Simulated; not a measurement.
# F, PBE: a self-consistent calculation at fixed positions

Program: an electronic-structure code (development build), plane waves with its own PAW datasets. The system is an isolated atom, molecule or cluster in a periodic box.

## Input

Lengths are in Å, energies in eV and positions fractional. Keys for the starting density, mixing and convergence are left out.

```yaml
crystal:
  lattice:
    - [11.137348, 0.0, 0.0]
    - [0.0, 11.933256, 0.0]
    - [0.0, 0.0, 11.953905]
  atoms:
    - { symbol: F, position: [0.303803, 0.767919, 0.269094] }
kpoints:
  mp_grid: { grid: [1, 1, 1], shift: [0.0, 0.0, 0.0] }
magnetization:
  spin_polarized: false
scf:
  occupations: { method: cold, width: 0.021 }
  lower_state_search: "off"
hamiltonian:
  pseudopotentials: { kind: paw }
  xc: pbe
basis:
  ecutwfc: 420
```

## Result

- Free energy: -803.7652 eV per cell, -803.7652 eV per atom (its zero depends on the PAW datasets)
- Energy extrapolated to zero smearing: -803.7634 eV per cell
- Valence electrons: 7
- k-points at the start of the run: 1
- Spin: not polarised

Electrons near each atom are the smooth valence density's integral over a sphere (radii in Å: F 0.96). The spheres may overlap, only waves up to 11 Å⁻¹ are summed, and the values aren't ionic charges.

| Atom | Electrons |
|---|---|
| F 1 | 6.24 |

Long-wave Fourier components of the smooth valence density, as its integral over the cell times exp(-iG·r), in electrons:

| h k l | d, Å | Re | Im |
|---|---|---|---|
| 0 0 1 | 11.954 | -0.82 | -6.81 |
| 0 1 0 | 11.933 | 0.77 | 6.82 |
| 1 0 0 | 11.137 | -2.27 | -6.46 |
| 0 1 1 | 8.445 | 6.55 | -1.55 |
| 0 1 -1 | 8.445 | -6.73 | -0.05 |
| 1 0 1 | 8.149 | -6.02 | 2.97 |
| 1 0 -1 | 8.149 | 6.56 | -1.45 |
| 1 1 0 | 8.142 | 6.04 | -2.92 |
| 1 -1 0 | 8.142 | -6.54 | 1.50 |
| 1 1 1 | 6.729 | -3.56 | -5.54 |
| 1 1 -1 | 6.729 | 2.14 | 6.23 |
| 1 -1 1 | 6.729 | 2.23 | 6.20 |
| 1 -1 -1 | 6.729 | -0.69 | -6.55 |
| 0 0 2 | 5.977 | -6.30 | 1.54 |

This state isn't known to be the ground state.
